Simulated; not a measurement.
# SCH4O, revPBE: a self-consistent calculation at fixed positions

Program: an electronic-structure code (development build), plane waves with its own PAW datasets. The system is an isolated atom, molecule or cluster in a periodic box.

## Input

Lengths are in Å, energies in eV and positions fractional. Keys for the starting density, mixing and convergence are left out.

```yaml
crystal:
  lattice:
    - [11.060572, 0.0, 0.0]
    - [0.0, 11.836084, 0.0]
    - [0.0, 0.0, 11.28209]
  atoms:
    - { symbol: S, position: [0.532995256, 0.488525207, 0.53980957] }
    - { symbol: C, position: [0.447411169, 0.411577419, 0.448993531] }
    - { symbol: H, position: [0.422864662, 0.467128146, 0.365106952] }
    - { symbol: H, position: [0.505894804, 0.348017927, 0.417859344] }
    - { symbol: H, position: [0.372419207, 0.377743765, 0.495619866] }
    - { symbol: O, position: [0.622602092, 0.564501001, 0.634893048] }
    - { symbol: H, position: [0.627580793, 0.651982073, 0.614527904] }
kpoints:
  mp_grid: { grid: [1, 1, 1], shift: [0.0, 0.0, 0.0] }
magnetization:
  spin_polarized: false
scf:
  occupations: { method: fermi_dirac, width: 0.0339 }
  lower_state_search: "off"
hamiltonian:
  pseudopotentials: { kind: paw }
  xc: revpbe
basis:
  ecutwfc: 420
```

## Result

- Free energy: -1784.0874 eV per cell, -254.8696 eV per atom (its zero depends on the PAW datasets)
- Energy extrapolated to zero smearing: -1784.0371 eV per cell
- Valence electrons: 20
- k-points at the start of the run: 1
- Spin: not polarised

Electrons near each atom are the smooth valence density's integral over a sphere (radii in Å: S 1.32, C 1.06, H 0.66, O 0.95). The spheres may overlap, only waves up to 11 Å⁻¹ are summed, and the values aren't ionic charges.

| Atom | Electrons |
|---|---|
| S 1 | 6.02 |
| C 2 | 4.66 |
| H 3 | 0.78 |
| H 4 | 0.91 |
| H 5 | 0.90 |
| O 6 | 5.70 |
| H 7 | 0.85 |

Long-wave Fourier components of the smooth valence density, as its integral over the cell times exp(-iG·r), in electrons:

| h k l | d, Å | Re | Im |
|---|---|---|---|
| 0 1 0 | 11.836 | -17.2 | -1.04 |
| 0 0 1 | 11.282 | -16.1 | 4.09 |
| 1 0 0 | 11.061 | -16.5 | 3.65 |
| 0 1 1 | 8.166 | 10.6 | -2.14 |
| 0 1 -1 | 8.166 | 17.0 | 5.42 |
| 1 1 0 | 8.081 | 11.1 | -1.85 |
| 1 -1 0 | 8.081 | 17.3 | -4.84 |
| 1 0 1 | 7.898 | 9.02 | -4.82 |
| 1 0 -1 | 7.898 | 17.9 | 0.51 |
| 1 1 1 | 6.570 | -2.99 | 1.62 |
| 1 1 -1 | 6.570 | -15.6 | -1.16 |
| 1 -1 1 | 6.570 | -12.4 | 7.54 |
| 1 -1 -1 | 6.570 | -15.4 | 0.18 |
| 0 2 0 | 5.918 | 10.6 | 1.09 |

This state isn't known to be the ground state.
